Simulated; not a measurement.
# Y4Mo2Si4B2, a composed functional: a self-consistent calculation at fixed positions

Program: an electronic-structure code (development build), plane waves with its own PAW datasets. The cell is a known structure type with other elements put in, at an estimated volume. It was generated, and needn't be a real material.

## Input

Lengths are in Å, energies in eV and positions fractional. Keys for the starting density, mixing and convergence are left out.

```yaml
crystal:
  lattice:
    - [6.985757, 0.0, 0.0]
    - [0.0, 6.985757, 0.0]
    - [0.0, 0.0, 4.216273]
  atoms:
    - { symbol: "Y", position: [0.17653, 0.67653, 0.5] }
    - { symbol: "Y", position: [0.32347, 0.17653, 0.5] }
    - { symbol: "Y", position: [0.82347, 0.32347, 0.5] }
    - { symbol: "Y", position: [0.67653, 0.82347, 0.5] }
    - { symbol: Mo, position: [0.0, 0.0, 0.0] }
    - { symbol: Mo, position: [0.5, 0.5, 0.0] }
    - { symbol: Si, position: [0.62546, 0.12546, 0.0] }
    - { symbol: Si, position: [0.87454, 0.62546, 0.0] }
    - { symbol: Si, position: [0.37454, 0.87454, 0.0] }
    - { symbol: Si, position: [0.12546, 0.37454, 0.0] }
    - { symbol: B, position: [0.0, 0.0, 0.5] }
    - { symbol: B, position: [0.5, 0.5, 0.5] }
kpoints:
  mp_grid: { grid: [3, 3, 4], shift: [0.5, 0.5, 0.0] }
magnetization:
  spin_polarized: false
scf:
  occupations: { method: fermi_dirac }
  lower_state_search: "off"
hamiltonian:
  pseudopotentials: { kind: paw }
  xc: { exchange: r2scan, correlation: pbe }
basis:
  ecutwfc: 500
```

## Result

- Free energy: -28249.0877 eV per cell, -2354.0906 eV per atom (its zero depends on the PAW datasets)
- Energy extrapolated to zero smearing: -28249.0171 eV per cell
- Valence electrons: 94
- k-points at the start of the run: 9
- Spin: not polarised

Electrons near each atom are the smooth valence density's integral over a sphere (radii in Å: Y 1.40, Mo 1.40, Si 1.40, B 1.15). The spheres may overlap, only waves up to 11 Å⁻¹ are summed, and the values aren't ionic charges.

| Atom | Electrons |
|---|---|
| Y 1 | 9.01 |
| Y 2 | 9.01 |
| Y 3 | 9.01 |
| Y 4 | 9.01 |
| Mo 5 | 12.78 |
| Mo 6 | 12.78 |
| Si 7 | 3.50 |
| Si 8 | 3.50 |
| Si 9 | 3.50 |
| Si 10 | 3.50 |
| B 11 | 3.03 |
| B 12 | 3.03 |

Long-wave Fourier components of the smooth valence density, as its integral over the cell times exp(-iG·r), in electrons:

| h k l | d, Å | Re | Im |
|---|---|---|---|
| 1 1 0 | 4.940 | 15.4 | 0.00 |
| 1 -1 0 | 4.940 | 15.4 | 0.00 |
| 0 0 1 | 4.216 | -4.24 | 0.00 |
| 0 2 0 | 3.493 | 6.32 | 0.00 |
| 2 0 0 | 3.493 | 6.32 | 0.00 |
| 1 1 1 | 3.207 | 15.2 | 0.00 |
| 1 1 -1 | 3.207 | 15.2 | 0.00 |
| 1 -1 1 | 3.207 | 15.2 | 0.00 |
| 1 -1 -1 | 3.207 | 15.2 | 0.00 |
| 1 2 0 | 3.124 | -12.2 | 0.00 |
| 1 -2 0 | 3.124 | 12.2 | 0.00 |
| 2 1 0 | 3.124 | 12.2 | 0.00 |
| 2 -1 0 | 3.124 | -12.2 | 0.00 |
| 0 2 1 | 2.690 | 22.2 | 0.00 |

This state isn't known to be the ground state.
